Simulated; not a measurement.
# O7Ca3Mn2, PBE: a self-consistent calculation at fixed positions

Program: an electronic-structure code (development build), plane waves with its own PAW datasets. The cell is strained, with displaced atoms. It was generated, and needn't be a real material.

## Input

Lengths are in Å, energies in eV and positions fractional. Keys for the starting density, mixing and convergence are left out.

```yaml
crystal:
  lattice:
    - [-0.005921, 3.755648, -0.077006]
    - [3.824417, -0.005921, -0.009168]
    - [1.933418, 2.077888, -10.228328]
  atoms:
    - { symbol: O, position: [0.893323, 0.030476, 0.983835] }
    - { symbol: Ca, position: [0.312867, 0.325581, 0.36657] }
    - { symbol: Ca, position: [0.742791, 0.649777, 0.619878] }
    - { symbol: O, position: [0.652279, 0.113071, 0.80737] }
    - { symbol: O, position: [0.158212, 0.581252, 0.810467] }
    - { symbol: O, position: [0.404909, 0.001715, 0.168817] }
    - { symbol: O, position: [0.887963, 0.433952, 0.172804] }
    - { symbol: Mn, position: [0.166901, 0.07264, 0.797094] }
    - { symbol: Mn, position: [0.922812, 0.944639, 0.182569] }
    - { symbol: O, position: [0.177941, 0.225494, 0.605155] }
    - { symbol: O, position: [0.7382, 0.889052, 0.416494] }
    - { symbol: Ca, position: [0.495577, 0.550604, 0.001039] }
kpoints:
  mp_grid: { grid: [5, 5, 2], shift: [0.0, 0.0, 0.5] }
magnetization:
  spin_polarized: true
scf:
  occupations: { method: fermi_dirac }
hamiltonian:
  pseudopotentials: { kind: paw }
  xc: pbe
basis:
  ecutwfc: 420
```

## Result

- Free energy: -17229.0784 eV per cell, -1435.7565 eV per atom (its zero depends on the PAW datasets)
- Energy extrapolated to zero smearing: -17229.0505 eV per cell
- Valence electrons: 102
- k-points at the start of the run: 25
- Spin: collinear
- Total spin moment of the cell: about 6.0 μB

Electrons near each atom are the smooth valence density's integral over a sphere (radii in Å: O 0.95, Ca 1.40, Mn 1.40). The spheres may overlap, only waves up to 11 Å⁻¹ are summed, and the values aren't ionic charges. The spin moments are the program's own, from other spheres that don't overlap.

| Atom | Electrons | Spin moment, μB |
|---|---|---|
| O 1 | 5.60 | -0.12 |
| Ca 2 | 8.43 | 0.00 |
| Ca 3 | 8.56 | 0.00 |
| O 4 | 5.68 | 0.03 |
| O 5 | 5.68 | 0.10 |
| O 6 | 5.73 | 0.10 |
| O 7 | 5.70 | 0.07 |
| Mn 8 | 15.56 | 2.25 |
| Mn 9 | 15.32 | 2.54 |
| O 10 | 5.60 | 0.02 |
| O 11 | 5.57 | 0.01 |
| Ca 12 | 8.50 | 0.01 |

Long-wave Fourier components of the smooth valence density, as its integral over the cell times exp(-iG·r), in electrons:

| h k l | d, Å | Re | Im |
|---|---|---|---|
| 0 0 1 | 10.179 | 12.3 | 1.94 |
| 0 0 2 | 5.089 | -16.1 | -3.87 |
| 0 1 1 | 3.762 | 10.9 | -1.03 |
| 0 1 0 | 3.755 | 17.3 | -5.19 |
| 1 0 1 | 3.718 | 14.2 | 0.65 |
| 1 0 0 | 3.665 | 11.6 | -0.23 |
| 0 0 3 | 3.393 | -15.4 | -5.13 |
| 1 0 2 | 3.342 | -0.36 | 1.72 |
| 0 1 2 | 3.339 | -6.16 | 6.80 |
| 0 1 -1 | 3.325 | 2.48 | 3.22 |
| 1 0 -1 | 3.230 | -7.01 | 0.75 |
| 1 0 3 | 2.817 | -21.5 | 6.51 |
| 0 1 3 | 2.794 | -23.1 | -4.88 |
| 0 1 -2 | 2.781 | -18.4 | 3.85 |

This state isn't known to be the ground state.
